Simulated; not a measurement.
# C3N2, PBE: a self-consistent calculation at fixed positions

Program: an electronic-structure code (development build), plane waves with its own PAW datasets. The system is an isolated atom, molecule or cluster in a periodic box.

## Input

Lengths are in Å, energies in eV and positions fractional. Keys for the starting density, mixing and convergence are left out.

```yaml
crystal:
  lattice:
    - [14.991628, 0.0, 0.0]
    - [0.0, 14.991628, 0.0]
    - [0.0, 0.0, 14.991628]
  atoms:
    - { symbol: C, position: [0.5, 0.5, 0.5] }
    - { symbol: C, position: [0.578217716, 0.5, 0.554262017] }
    - { symbol: "N", position: [0.641793722, 0.5, 0.598366632] }
    - { symbol: C, position: [0.421782284, 0.5, 0.554262017] }
    - { symbol: "N", position: [0.358206278, 0.5, 0.598366632] }
kpoints:
  mp_grid: { grid: [1, 1, 1], shift: [0.0, 0.0, 0.0] }
magnetization:
  spin_polarized: false
scf:
  occupations: { method: gaussian, width: 0.1709 }
  lower_state_search: "off"
hamiltonian:
  pseudopotentials: { kind: paw }
  xc: pbe
basis:
  ecutwfc: 420
```

## Result

- Free energy: -1514.3085 eV per cell, -302.8617 eV per atom (its zero depends on the PAW datasets)
- Energy extrapolated to zero smearing: -1514.3004 eV per cell
- Valence electrons: 22
- k-points at the start of the run: 1
- Spin: not polarised

Electrons near each atom are the smooth valence density's integral over a sphere (radii in Å: C 1.06, N 1.02). The spheres may overlap, only waves up to 11 Å⁻¹ are summed, and the values aren't ionic charges.

| Atom | Electrons |
|---|---|
| C 1 | 4.07 |
| C 2 | 4.93 |
| N 3 | 5.17 |
| C 4 | 4.93 |
| N 5 | 5.17 |

Long-wave Fourier components of the smooth valence density, as its integral over the cell times exp(-iG·r), in electrons:

| h k l | d, Å | Re | Im |
|---|---|---|---|
| 0 0 1 | 14.992 | -19.2 | 8.35 |
| 0 1 0 | 14.992 | -21.6 | 0.00 |
| 1 0 0 | 14.992 | -16.8 | 0.00 |
| 0 1 1 | 10.601 | 18.8 | -8.18 |
| 0 1 -1 | 10.601 | 18.8 | 8.18 |
| 1 0 1 | 10.601 | 14.9 | -5.70 |
| 1 0 -1 | 10.601 | 14.9 | 5.70 |
| 1 1 0 | 10.601 | 16.5 | 0.00 |
| 1 -1 0 | 10.601 | 16.5 | 0.00 |
| 1 1 1 | 8.655 | -14.6 | 5.59 |
| 1 1 -1 | 8.655 | -14.6 | -5.59 |
| 1 -1 1 | 8.655 | -14.6 | 5.59 |
| 1 -1 -1 | 8.655 | -14.6 | -5.59 |
| 0 0 2 | 7.496 | 12.1 | -13.3 |

This state isn't known to be the ground state.
